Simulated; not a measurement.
# La2F6Co2, a composed functional: a self-consistent calculation at fixed positions

Program: an electronic-structure code (development build), plane waves with its own PAW datasets. The cell is a known structure type with other elements put in, then strained and with its atoms displaced. It was generated, and needn't be a real material.

## Input

Lengths are in Å, energies in eV and positions fractional. Keys for the starting density, mixing and convergence are left out.

```yaml
crystal:
  lattice:
    - [5.42488, -0.109458, -0.092376]
    - [2.535132, 4.658237, 0.03193]
    - [2.523239, 1.55807, 4.499023]
  atoms:
    - { symbol: La, position: [0.263245, 0.239131, 0.247552] }
    - { symbol: La, position: [0.776035, 0.748201, 0.731923] }
    - { symbol: F, position: [0.185964, 0.304969, 0.752982] }
    - { symbol: F, position: [0.756533, 0.188599, 0.30524] }
    - { symbol: F, position: [0.30102, 0.758852, 0.193752] }
    - { symbol: F, position: [0.808964, 0.71736, 0.23473] }
    - { symbol: F, position: [0.251972, 0.809486, 0.695204] }
    - { symbol: F, position: [0.695887, 0.257419, 0.812985] }
    - { symbol: Co, position: [0.991425, 0.000127, 0.997862] }
    - { symbol: Co, position: [0.503046, 0.495445, 0.479851] }
kpoints:
  mp_grid: { grid: [4, 4, 4], shift: [0.5, 0.0, 0.5] }
magnetization:
  spin_polarized: false
scf:
  occupations: { method: gaussian, width: 0.0332 }
  lower_state_search: "off"
hamiltonian:
  pseudopotentials: { kind: paw }
  xc: { exchange: { b88: 0.88, rpbe: 0.12 }, correlation: pbe }
basis:
  ecutwfc: 420
```

## Result

- Free energy: -27671.5775 eV per cell, -2767.1578 eV per atom (its zero depends on the PAW datasets)
- Energy extrapolated to zero smearing: -27671.5749 eV per cell
- Valence electrons: 98
- k-points at the start of the run: 32
- Spin: not polarised

Electrons near each atom are the smooth valence density's integral over a sphere (radii in Å: La 1.40, F 0.96, Co 1.39). The spheres may overlap, only waves up to 11 Å⁻¹ are summed, and the values aren't ionic charges.

| Atom | Electrons |
|---|---|
| La 1 | 8.32 |
| La 2 | 8.35 |
| F 3 | 6.79 |
| F 4 | 6.80 |
| F 5 | 6.79 |
| F 6 | 6.81 |
| F 7 | 6.77 |
| F 8 | 6.79 |
| Co 9 | 17.96 |
| Co 10 | 17.39 |

Long-wave Fourier components of the smooth valence density, as its integral over the cell times exp(-iG·r), in electrons:

| h k l | d, Å | Re | Im |
|---|---|---|---|
| 1 0 0 | 4.611 | 1.35 | 1.04 |
| 0 0 1 | 4.515 | 0.47 | -1.76 |
| 0 1 0 | 4.414 | 1.66 | -0.15 |
| 1 1 1 | 4.306 | 1.22 | -1.05 |
| 0 1 1 | 3.910 | 27.0 | -0.06 |
| 1 1 0 | 3.841 | 27.3 | 1.79 |
| 1 0 1 | 3.830 | 27.2 | 3.59 |
| 1 0 -1 | 2.840 | 20.5 | -1.97 |
| 1 -1 0 | 2.784 | 20.3 | -0.67 |
| 0 1 -1 | 2.718 | 19.1 | -0.10 |
| 2 1 1 | 2.706 | 21.7 | 1.93 |
| 1 1 2 | 2.690 | 21.4 | 5.62 |
| 1 2 1 | 2.650 | 20.9 | 2.72 |
| 1 -1 -1 | 2.419 | -0.50 | 2.32 |

This state isn't known to be the ground state.
